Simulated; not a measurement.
# SbMo3, PBE: a self-consistent calculation at fixed positions

Program: an electronic-structure code (development build), plane waves with its own PAW datasets. The cell is a known structure type with other elements put in, then strained and with its atoms displaced. It was generated, and needn't be a real material.

## Input

Lengths are in Å, energies in eV and positions fractional. Keys for the starting density, mixing and convergence are left out.

```yaml
crystal:
  lattice:
    - [-0.030824, 3.008925, 3.089314]
    - [3.076152, -0.043809, 3.102299]
    - [3.024381, 2.970138, 0.007963]
  atoms:
    - { symbol: Sb, position: [0.002242, 0.988417, 0.009338] }
    - { symbol: Mo, position: [0.506393, 0.48137, 0.519352], spin: 2, spin_axis: [-0.94659, 0.24706, -0.20719] }
    - { symbol: Mo, position: [0.258738, 0.228105, 0.248612], spin: 2, spin_axis: [0.19572, 0.56242, 0.80335] }
    - { symbol: Mo, position: [0.743013, 0.752462, 0.752153], spin: 2, spin_axis: [0.02422, -0.97748, -0.20962] }
kpoints:
  mp_grid: { grid: [5, 5, 5], shift: [0.0, 0.0, 0.0] }
magnetization:
  noncollinear: true
  spin_orbit: false
scf:
  occupations: { method: fermi_dirac }
hamiltonian:
  pseudopotentials: { kind: paw }
  xc: pbe
basis:
  ecutwfc: 420
```

## Result

- Free energy: -21349.9389 eV per cell, -5337.4847 eV per atom (its zero depends on the PAW datasets)
- Energy extrapolated to zero smearing: -21349.8876 eV per cell
- Valence electrons: 57
- k-points at the start of the run: 125
- Spin: spinor wavefunctions, with every site's spin moment under 0.01 μB

Electrons near each atom are the smooth valence density's integral over a sphere (radii in Å: Sb 1.40, Mo 1.40). The spheres may overlap, only waves up to 11 Å⁻¹ are summed, and the values aren't ionic charges.

| Atom | Electrons |
|---|---|
| Sb 1 | 13.85 |
| Mo 2 | 13.18 |
| Mo 3 | 13.33 |
| Mo 4 | 13.33 |

Long-wave Fourier components of the smooth valence density, as its integral over the cell times exp(-iG·r), in electrons:

| h k l | d, Å | Re | Im |
|---|---|---|---|
| 0 1 0 | 3.571 | 2.46 | -0.24 |
| 1 0 0 | 3.551 | 0.11 | 0.23 |
| 1 1 1 | 3.502 | 0.34 | 0.37 |
| 0 0 1 | 3.490 | 1.28 | 0.51 |
| 1 1 0 | 3.092 | 0.95 | 0.26 |
| 0 1 1 | 3.065 | 1.06 | -0.86 |
| 1 0 1 | 3.011 | 0.88 | -1.80 |
| 1 2 1 | 2.184 | 21.5 | 1.99 |
| 1 -1 0 | 2.178 | 21.4 | -2.02 |
| 1 0 -1 | 2.169 | 21.4 | 0.66 |
| 0 1 -1 | 2.159 | 21.1 | 2.64 |
| 2 1 1 | 2.155 | 21.2 | -0.03 |
| 1 1 2 | 2.119 | 20.6 | -0.67 |
| 1 2 0 | 1.867 | 0.87 | -0.11 |

This state isn't known to be the ground state.
